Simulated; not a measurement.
# AgNNb3, a composed functional +U: a self-consistent calculation at fixed positions

Program: an electronic-structure code (development build), plane waves with its own PAW datasets. The cell is a known structure type with other elements put in, at an estimated volume. It was generated, and needn't be a real material.

## Input

Lengths are in Å, energies in eV and positions fractional. Keys for the starting density, mixing and convergence are left out.

```yaml
crystal:
  lattice:
    - [4.238118, 0.0, 0.0]
    - [0.0, 4.238118, 0.0]
    - [0.0, 0.0, 4.238118]
  atoms:
    - { symbol: Ag, position: [0.0, 0.0, 0.0] }
    - { symbol: "N", position: [0.5, 0.5, 0.5] }
    - { symbol: Nb, position: [0.0, 0.5, 0.5] }
    - { symbol: Nb, position: [0.5, 0.0, 0.5] }
    - { symbol: Nb, position: [0.5, 0.5, 0.0] }
kpoints:
  mp_grid: { grid: [4, 4, 4], shift: [0.5, 0.5, 0.5] }
magnetization:
  spin_polarized: false
scf:
  occupations: { method: fermi_dirac }
  lower_state_search: "off"
hamiltonian:
  pseudopotentials: { kind: paw }
  xc: { exchange: slater, correlation: pbe }
  hubbard:
    projectors: all-electron-ortho-atomic
    sites: [{ species: Ag, l: d, u_eff: 7.37 }]
basis:
  ecutwfc: 420
```

## Result

- Free energy: -20965.9335 eV per cell, -4193.1867 eV per atom (its zero depends on the PAW datasets)
- Energy extrapolated to zero smearing: -20965.8676 eV per cell
- Valence electrons: 63
- k-points at the start of the run: 4
- Spin: not polarised

Electrons near each atom are the smooth valence density's integral over a sphere (radii in Å: Ag 1.40, N 1.02, Nb 1.40). The spheres may overlap, only waves up to 11 Å⁻¹ are summed, and the values aren't ionic charges.

| Atom | Electrons |
|---|---|
| Ag 1 | 18.34 |
| N 2 | 5.16 |
| Nb 3 | 11.52 |
| Nb 4 | 11.52 |
| Nb 5 | 11.52 |

Eigenvalues of the Hubbard occupation matrices (for one spin):

- Ag 1 4d: 0.97 0.97 0.97 0.99 0.99

Long-wave Fourier components of the smooth valence density, as its integral over the cell times exp(-iG·r), in electrons:

| h k l | d, Å | Re | Im |
|---|---|---|---|
| 0 0 1 | 4.238 | 2.20 | 0.00 |
| 0 1 0 | 4.238 | 2.20 | 0.00 |
| 1 0 0 | 4.238 | 2.20 | 0.00 |
| 0 1 1 | 2.997 | 9.19 | 0.00 |
| 0 1 -1 | 2.997 | 9.19 | 0.00 |
| 1 0 1 | 2.997 | 9.19 | 0.00 |
| 1 0 -1 | 2.997 | 9.19 | 0.00 |
| 1 1 0 | 2.997 | 9.19 | 0.00 |
| 1 -1 0 | 2.997 | 9.19 | 0.00 |
| 1 1 1 | 2.447 | 23.3 | 0.00 |
| 1 1 -1 | 2.447 | 23.3 | 0.00 |
| 1 -1 1 | 2.447 | 23.3 | 0.00 |
| 1 -1 -1 | 2.447 | 23.3 | 0.00 |
| 0 0 2 | 2.119 | 23.6 | 0.00 |

This state isn't known to be the ground state.
